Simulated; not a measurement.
# Li2Y2F8, r2SCAN: a self-consistent calculation at fixed positions

Program: an electronic-structure code (development build), plane waves with its own PAW datasets. The cell is a slab in vacuum. It was generated, and needn't be a real material.

## Input

Lengths are in Å, energies in eV and positions fractional. Keys for the starting density, mixing and convergence are left out.

```yaml
crystal:
  lattice:
    - [4.841556, 0.0, 0.0]
    - [2.073835, -5.694485, 0.0]
    - [0.0, 0.0, 20.30064369]
  atoms:
    - { symbol: Li, position: [0.265333, 0.967666, 0.52134891] }
    - { symbol: Li, position: [0.564959, 0.405203, 0.47630479] }
    - { symbol: "Y", position: [0.850295, 0.799725, 0.41870594] }
    - { symbol: "Y", position: [0.962207, 0.549394, 0.57878085] }
    - { symbol: F, position: [0.084052, 0.997554, 0.44421383] }
    - { symbol: F, position: [0.162985, 0.58187, 0.49092824] }
    - { symbol: F, position: [0.297184, 0.209033, 0.56338685] }
    - { symbol: F, position: [0.786555, 0.462558, 0.42011958] }
    - { symbol: F, position: [0.761101, 0.330727, 0.55256164] }
    - { symbol: F, position: [0.637426, 0.759337, 0.50301455] }
    - { symbol: F, position: [0.502005, 0.149175, 0.43264739] }
    - { symbol: F, position: [0.029406, 0.889371, 0.58129407] }
kpoints:
  mp_grid: { grid: [4, 3, 1], shift: [0.0, 0.0, 0.0] }
magnetization:
  spin_polarized: false
scf:
  occupations: { method: fermi_dirac, width: 0.0411 }
  lower_state_search: "off"
hamiltonian:
  pseudopotentials: { kind: paw }
  xc: r2scan
efield:
  axis: 3
  dipole_correction: true
basis:
  ecutwfc: 500
```

## Result

- Free energy: -14625.6575 eV per cell, -1218.8048 eV per atom (its zero depends on the PAW datasets)
- Energy extrapolated to zero smearing: -14625.6575 eV per cell
- Valence electrons: 84
- k-points at the start of the run: 7
- Spin: not polarised

Electrons near each atom are the smooth valence density's integral over a sphere (radii in Å: Li 1.40, Y 1.40, F 0.96). The spheres may overlap, only waves up to 11 Å⁻¹ are summed, and the values aren't ionic charges.

| Atom | Electrons |
|---|---|
| Li 1 | 4.73 |
| Li 2 | 4.74 |
| Y 3 | 9.19 |
| Y 4 | 9.19 |
| F 5 | 6.80 |
| F 6 | 6.82 |
| F 7 | 6.76 |
| F 8 | 6.78 |
| F 9 | 6.80 |
| F 10 | 6.83 |
| F 11 | 6.73 |
| F 12 | 6.74 |

Long-wave Fourier components of the smooth valence density, as the integral over the cell of the density times exp(-iG·r), in electrons:

| h k l | d, Å | Re | Im |
|---|---|---|---|
| 0 0 1 | 20.301 | -76.9 | -0.70 |
| 0 0 2 | 10.150 | 57.8 | 1.18 |
| 0 0 3 | 6.767 | -31.9 | -1.31 |
| 0 1 0 | 5.694 | -2.40 | 4.12 |
| 0 1 1 | 5.483 | 3.99 | -6.17 |
| 0 1 -1 | 5.483 | 0.72 | -1.41 |
| 0 0 4 | 5.075 | 6.09 | 1.08 |
| 0 1 2 | 4.966 | -5.36 | 7.41 |
| 0 1 -2 | 4.966 | 0.75 | -1.23 |
| 1 0 0 | 4.549 | 13.9 | 7.90 |
| 1 0 1 | 4.439 | -6.77 | -2.74 |
| 1 0 -1 | 4.439 | -16.7 | -10.5 |
| 0 1 3 | 4.357 | 6.52 | -8.19 |
| 0 1 -3 | 4.357 | -1.66 | 2.81 |

This state isn't known to be the ground state.
